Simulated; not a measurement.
# Au3C, a composed functional: a self-consistent calculation at fixed positions

Program: an electronic-structure code (development build), plane waves with its own PAW datasets. The cell is a known structure type with other elements put in, then strained and with its atoms displaced. It was generated, and needn't be a real material.

## Input

Lengths are in Å, energies in eV and positions fractional. Keys for the starting density, mixing and convergence are left out.

```yaml
crystal:
  lattice:
    - [3.970537, 0.068119, -0.059413]
    - [0.068119, 3.953288, 0.014544]
    - [-0.059413, 0.014544, 3.972412]
  atoms:
    - { symbol: Au, position: [0.997809, 0.474412, 0.499733] }
    - { symbol: Au, position: [0.523018, 0.053238, 0.418487] }
    - { symbol: Au, position: [0.499753, 0.473224, 0.899283] }
    - { symbol: C, position: [0.060689, 0.055298, 0.913808] }
kpoints:
  mp_grid: { grid: [5, 5, 5], shift: [0.5, 0.5, 0.0] }
magnetization:
  spin_polarized: false
scf:
  occupations: { method: fermi_dirac, width: 0.1254 }
  lower_state_search: "off"
hamiltonian:
  pseudopotentials: { kind: paw }
  xc: { exchange: r2scan, correlation: pbe }
basis:
  ecutwfc: 500
```

## Result

- Free energy: -39730.0885 eV per cell, -9932.5221 eV per atom (its zero depends on the PAW datasets)
- Energy extrapolated to zero smearing: -39730.0500 eV per cell
- Valence electrons: 61
- k-points at the start of the run: 63
- Spin: not polarised

Electrons near each atom are the smooth valence density's integral over a sphere (radii in Å: Au 1.40, C 1.06). The spheres may overlap, only waves up to 11 Å⁻¹ are summed, and the values aren't ionic charges.

| Atom | Electrons |
|---|---|
| Au 1 | 18.08 |
| Au 2 | 18.01 |
| Au 3 | 18.08 |
| C 4 | 3.17 |

Long-wave Fourier components of the smooth valence density, as its integral over the cell times exp(-iG·r), in electrons:

| h k l | d, Å | Re | Im |
|---|---|---|---|
| 0 0 1 | 3.971 | -12.7 | 2.88 |
| 1 0 0 | 3.967 | -11.5 | 1.20 |
| 0 1 0 | 3.951 | -11.9 | -10.3 |
| 1 0 -1 | 2.850 | -10.1 | -2.00 |
| 1 1 0 | 2.849 | -8.33 | 3.81 |
| 0 1 1 | 2.812 | -5.67 | -7.69 |
| 0 1 -1 | 2.790 | -4.90 | 13.4 |
| 1 0 1 | 2.765 | -7.49 | -2.39 |
| 1 -1 0 | 2.753 | -8.68 | -2.35 |
| 1 1 -1 | 2.333 | 22.2 | -11.3 |
| 1 1 1 | 2.298 | 24.9 | 7.88 |
| 1 -1 -1 | 2.291 | 24.1 | -11.1 |
| 1 -1 1 | 2.235 | 23.5 | 8.61 |
| 0 0 2 | 1.986 | 13.3 | 13.6 |

This state isn't known to be the ground state.
